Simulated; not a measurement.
# NaBa2O6, r2SCAN: a self-consistent calculation at fixed positions

Program: an electronic-structure code (development build), plane waves with its own PAW datasets. The cell is a crystal's, with a point defect. It was generated, and needn't be a real material.

## Input

Lengths are in Å, energies in eV and positions fractional. Keys for the starting density, mixing and convergence are left out.

```yaml
crystal:
  lattice:
    - [-0.018773, 4.1937, 4.206271]
    - [4.082662, 0.048811, 4.138687]
    - [4.148894, 4.192347, -0.017421]
  atoms:
    - { symbol: Na, position: [0.488583, 0.509424, 0.492404] }
    - { symbol: Ba, position: [0.25854, 0.247078, 0.244488] }
    - { symbol: Ba, position: [0.745825, 0.755545, 0.756023] }
    - { symbol: O, position: [0.764739, 0.248545, 0.207486] }
    - { symbol: O, position: [0.236658, 0.769795, 0.22069] }
    - { symbol: O, position: [0.226658, 0.772063, 0.781356] }
    - { symbol: O, position: [0.774516, 0.227923, 0.776415] }
    - { symbol: O, position: [0.209727, 0.23137, 0.778682] }
    - { symbol: O, position: [0.787913, 0.779539, 0.20656] }
kpoints:
  mp_grid: { grid: [4, 4, 4], shift: [0.5, 0.5, 0.0] }
magnetization:
  spin_polarized: false
scf:
  occupations: { method: fermi_dirac }
  lower_state_search: "off"
hamiltonian:
  pseudopotentials: { kind: paw }
  xc: r2scan
basis:
  ecutwfc: 500
```

## Result

- Free energy: -16817.8678 eV per cell, -1868.6520 eV per atom (its zero depends on the PAW datasets)
- Energy extrapolated to zero smearing: -16817.5828 eV per cell
- Valence electrons: 65
- k-points at the start of the run: 32
- Spin: not polarised

Electrons near each atom are the smooth valence density's integral over a sphere (radii in Å: Na 1.40, Ba 1.40, O 0.95). The spheres may overlap, only waves up to 11 Å⁻¹ are summed, and the values aren't ionic charges.

| Atom | Electrons |
|---|---|
| Na 1 | 8.62 |
| Ba 2 | 7.32 |
| Ba 3 | 7.33 |
| O 4 | 5.31 |
| O 5 | 5.33 |
| O 6 | 5.30 |
| O 7 | 5.30 |
| O 8 | 5.31 |
| O 9 | 5.30 |

Long-wave Fourier components of the smooth valence density, as its integral over the cell times exp(-iG·r), in electrons:

| h k l | d, Å | Re | Im |
|---|---|---|---|
| 1 0 0 | 4.835 | -3.00 | -0.56 |
| 0 0 1 | 4.833 | -0.46 | -0.18 |
| 1 1 1 | 4.806 | -2.41 | -0.50 |
| 0 1 0 | 4.731 | -3.54 | 0.38 |
| 1 1 0 | 4.180 | 7.71 | -0.09 |
| 1 0 1 | 4.168 | 7.18 | 2.51 |
| 0 1 1 | 4.124 | 7.44 | 0.60 |
| 2 1 1 | 2.970 | 5.61 | 1.07 |
| 1 0 -1 | 2.967 | 6.02 | 0.07 |
| 1 1 2 | 2.949 | 5.63 | 0.93 |
| 0 1 -1 | 2.934 | 5.28 | -0.93 |
| 1 -1 0 | 2.915 | 4.78 | 0.76 |
| 1 2 1 | 2.906 | 5.12 | 0.38 |
| 2 1 0 | 2.537 | -8.50 | -0.51 |

This state isn't known to be the ground state.
